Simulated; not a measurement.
# F6AsK, r2SCAN: a self-consistent calculation at fixed positions

Program: an electronic-structure code (development build), plane waves with its own PAW datasets. The cell matches entry 2310606 of the Crystallography Open Database, at 0.973 times its volume per atom.

## Input

Lengths are in Å, energies in eV and positions fractional. Keys for the starting density, mixing and convergence are left out.

```yaml
crystal:
  lattice:
    - [3.64270828, 2.10311901, 2.38982869]
    - [-3.64270828, 2.10311901, 2.38982869]
    - [0.0, -4.20623803, 2.38982869]
  atoms:
    - { symbol: F, position: [0.265, 0.265, 0.926] }
    - { symbol: F, position: [0.926, 0.265, 0.265] }
    - { symbol: F, position: [0.265, 0.926, 0.265] }
    - { symbol: F, position: [0.074, 0.735, 0.735] }
    - { symbol: F, position: [0.735, 0.735, 0.074] }
    - { symbol: F, position: [0.735, 0.074, 0.735] }
    - { symbol: As, position: [0.0, 0.0, 0.0] }
    - { symbol: K, position: [0.5, 0.5, 0.5] }
kpoints:
  mp_grid: { grid: [4, 4, 4], shift: [0.5, 0.5, 0.5] }
magnetization:
  spin_polarized: false
scf:
  occupations: { method: fermi_dirac }
  lower_state_search: "off"
hamiltonian:
  pseudopotentials: { kind: paw }
  xc: r2scan
basis:
  ecutwfc: 500
```

## Result

- Free energy: -11269.0247 eV per cell, -1408.6281 eV per atom (its zero depends on the PAW datasets)
- Energy extrapolated to zero smearing: -11269.0247 eV per cell
- Valence electrons: 66
- k-points at the start of the run: 10
- Spin: not polarised

Electrons near each atom are the smooth valence density's integral over a sphere (radii in Å: F 0.96, As 1.40, K 1.40). The spheres may overlap, only waves up to 11 Å⁻¹ are summed, and the values aren't ionic charges.

| Atom | Electrons |
|---|---|
| F 1 | 6.75 |
| F 2 | 6.75 |
| F 3 | 6.75 |
| F 4 | 6.75 |
| F 5 | 6.75 |
| F 6 | 6.75 |
| As 7 | 16.31 |
| K 8 | 7.83 |

Long-wave Fourier components of the smooth valence density, as the integral over the cell of the density times exp(-iG·r), in electrons:

| h k l | d, Å | Re | Im |
|---|---|---|---|
| 0 1 0 | 4.737 | 14.2 | 0.00 |
| 1 0 0 | 4.737 | 14.2 | 0.00 |
| 0 0 1 | 4.737 | 14.2 | 0.00 |
| 1 -1 0 | 3.643 | 15.9 | 0.00 |
| 0 1 -1 | 3.643 | 15.9 | 0.00 |
| 1 0 -1 | 3.643 | 15.9 | 0.00 |
| 0 1 1 | 3.117 | 12.2 | 0.00 |
| 1 0 1 | 3.117 | 12.2 | 0.00 |
| 1 1 0 | 3.117 | 12.2 | 0.00 |
| 1 1 -1 | 2.888 | 15.1 | 0.00 |
| 1 -1 1 | 2.888 | 15.1 | 0.00 |
| 1 -1 -1 | 2.888 | 15.1 | 0.00 |
| 1 1 1 | 2.390 | -22.8 | 0.00 |
| 0 2 0 | 2.368 | -0.71 | 0.00 |

This state isn't known to be the ground state.
